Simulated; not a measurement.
# In4Si2O8, a composed functional: a self-consistent calculation at fixed positions

Program: an electronic-structure code (development build), plane waves with its own PAW datasets. The cell is a known structure type with other elements put in, at an estimated volume. It was generated, and needn't be a real material.

## Input

Lengths are in Å, energies in eV and positions fractional. Keys for the starting density, mixing and convergence are left out.

```yaml
crystal:
  lattice:
    - [-3.148146, 0.0, 5.296416]
    - [3.148146, 0.0, 5.296416]
    - [3.148146, 6.166545, 0.0]
  atoms:
    - { symbol: In, position: [0.4816, 0.4816, 0.25] }
    - { symbol: In, position: [0.7684, 0.7684, 0.25] }
    - { symbol: In, position: [0.5184, 0.5184, 0.75] }
    - { symbol: In, position: [0.2316, 0.2316, 0.75] }
    - { symbol: Si, position: [0.125, 0.125, 0.25] }
    - { symbol: Si, position: [0.875, 0.875, 0.75] }
    - { symbol: O, position: [0.3229, 0.1401, 0.0976] }
    - { symbol: O, position: [0.1401, 0.3229, 0.4024] }
    - { symbol: O, position: [0.2623, 0.7747, 0.4024] }
    - { symbol: O, position: [0.7747, 0.2623, 0.0976] }
    - { symbol: O, position: [0.6771, 0.8599, 0.9024] }
    - { symbol: O, position: [0.8599, 0.6771, 0.5976] }
    - { symbol: O, position: [0.7377, 0.2253, 0.5976] }
    - { symbol: O, position: [0.2253, 0.7377, 0.9024] }
kpoints:
  mp_grid: { grid: [4, 4, 3], shift: [0.0, 0.0, 0.5] }
magnetization:
  spin_polarized: false
scf:
  occupations: { method: methfessel_paxton, width: 0.0361 }
  lower_state_search: "off"
hamiltonian:
  pseudopotentials: { kind: paw }
  xc: { exchange: r2scan, correlation: pbe }
basis:
  ecutwfc: 500
```

## Result

- Free energy: -28275.3879 eV per cell, -2019.6706 eV per atom (its zero depends on the PAW datasets)
- Energy extrapolated to zero smearing: -28275.3879 eV per cell
- Valence electrons: 108
- k-points at the start of the run: 17
- Spin: not polarised

Electrons near each atom are the smooth valence density's integral over a sphere (radii in Å: In 1.40, Si 1.40, O 0.95). The spheres may overlap, only waves up to 11 Å⁻¹ are summed, and the values aren't ionic charges.

| Atom | Electrons |
|---|---|
| In 1 | 11.31 |
| In 2 | 11.31 |
| In 3 | 11.31 |
| In 4 | 11.31 |
| Si 5 | 4.70 |
| Si 6 | 4.70 |
| O 7 | 5.72 |
| O 8 | 5.72 |
| O 9 | 5.72 |
| O 10 | 5.72 |
| O 11 | 5.72 |
| O 12 | 5.72 |
| O 13 | 5.72 |
| O 14 | 5.72 |

Long-wave Fourier components of the smooth valence density, as its integral over the cell times exp(-iG·r), in electrons:

| h k l | d, Å | Re | Im |
|---|---|---|---|
| 0 1 0 | 4.956 | -11.9 | 0.00 |
| 0 1 1 | 4.956 | 11.9 | 0.00 |
| 1 0 0 | 4.956 | -11.9 | 0.00 |
| 1 0 -1 | 4.956 | -11.9 | 0.00 |
| 1 1 1 | 4.018 | -0.89 | 0.00 |
| 1 1 -1 | 4.018 | 0.89 | 0.00 |
| 0 1 2 | 3.274 | -3.09 | 0.00 |
| 0 1 -1 | 3.274 | 3.09 | 0.00 |
| 1 0 1 | 3.274 | -3.09 | 0.00 |
| 1 0 -2 | 3.274 | -3.09 | 0.00 |
| 0 0 2 | 3.083 | -20.2 | 0.00 |
| 1 2 0 | 2.988 | -24.6 | 0.00 |
| 1 2 1 | 2.988 | -24.6 | 0.00 |
| 2 1 0 | 2.988 | -24.6 | 0.00 |

This state isn't known to be the ground state.
